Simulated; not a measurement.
# Pd6S6, a composed functional: a self-consistent calculation at fixed positions

Program: an electronic-structure code (development build), plane waves with its own PAW datasets. The cell is a known structure type with other elements put in, then strained and with its atoms displaced. It was generated, and needn't be a real material.

## Input

Lengths are in Å, energies in eV and positions fractional. Keys for the starting density, mixing and convergence are left out.

```yaml
crystal:
  lattice:
    - [3.775282, 0.011463, 0.009293]
    - [-1.877714, 3.307225, 0.014742]
    - [0.040106, 0.096622, 16.64334]
  atoms:
    - { symbol: Pd, position: [0.340094, 0.6704, 0.108701] }
    - { symbol: Pd, position: [0.652771, 0.316078, 0.605962] }
    - { symbol: Pd, position: [0.338493, 0.656884, 0.391667] }
    - { symbol: Pd, position: [0.678022, 0.320485, 0.893472] }
    - { symbol: Pd, position: [0.329249, 0.667866, 0.750249] }
    - { symbol: Pd, position: [0.677324, 0.320724, 0.252591] }
    - { symbol: S, position: [0.999945, 0.003549, 0.063836] }
    - { symbol: S, position: [0.002242, 0.999641, 0.563841] }
    - { symbol: S, position: [0.014861, 0.010353, 0.435012] }
    - { symbol: S, position: [0.998855, 0.986449, 0.93988] }
    - { symbol: S, position: [0.327335, 0.657807, 0.250376] }
    - { symbol: S, position: [0.673807, 0.345581, 0.751105] }
kpoints:
  mp_grid: { grid: [6, 5, 1], shift: [0.5, 0.0, 0.5] }
magnetization:
  spin_polarized: false
scf:
  occupations: { method: fermi_dirac }
  lower_state_search: "off"
hamiltonian:
  pseudopotentials: { kind: paw }
  xc: { exchange: r2scan, correlation: pbe }
basis:
  ecutwfc: 500
```

## Result

- Free energy: -47347.3984 eV per cell, -3945.6165 eV per atom (its zero depends on the PAW datasets)
- Energy extrapolated to zero smearing: -47347.2556 eV per cell
- Valence electrons: 144
- k-points at the start of the run: 15
- Spin: not polarised

Electrons near each atom are the smooth valence density's integral over a sphere (radii in Å: Pd 1.40, S 1.32). The spheres may overlap, only waves up to 11 Å⁻¹ are summed, and the values aren't ionic charges.

| Atom | Electrons |
|---|---|
| Pd 1 | 17.54 |
| Pd 2 | 17.54 |
| Pd 3 | 17.56 |
| Pd 4 | 17.52 |
| Pd 5 | 17.71 |
| Pd 6 | 17.72 |
| S 7 | 5.72 |
| S 8 | 5.67 |
| S 9 | 5.66 |
| S 10 | 5.70 |
| S 11 | 6.04 |
| S 12 | 6.00 |

Long-wave Fourier components of the smooth valence density, as its integral over the cell times exp(-iG·r), in electrons:

| h k l | d, Å | Re | Im |
|---|---|---|---|
| 0 0 1 | 16.642 | -0.23 | -0.56 |
| 0 0 2 | 8.321 | -14.7 | 0.59 |
| 0 0 3 | 5.547 | 0.76 | 0.41 |
| 0 0 4 | 4.161 | -15.4 | -1.22 |
| 0 0 5 | 3.329 | -0.34 | 1.97 |
| 0 1 0 | 3.313 | -26.5 | -1.73 |
| 1 0 0 | 3.289 | -28.4 | 0.28 |
| 1 -1 0 | 3.272 | -30.9 | 2.35 |
| 0 1 1 | 3.256 | 10.6 | 1.81 |
| 0 1 -1 | 3.242 | -9.37 | 0.30 |
| 1 0 1 | 3.232 | -8.18 | 0.99 |
| 1 0 -1 | 3.220 | 10.9 | 0.90 |
| 1 -1 -1 | 3.211 | -12.8 | 1.17 |
| 1 -1 1 | 3.209 | 9.73 | -0.11 |

This state isn't known to be the ground state.
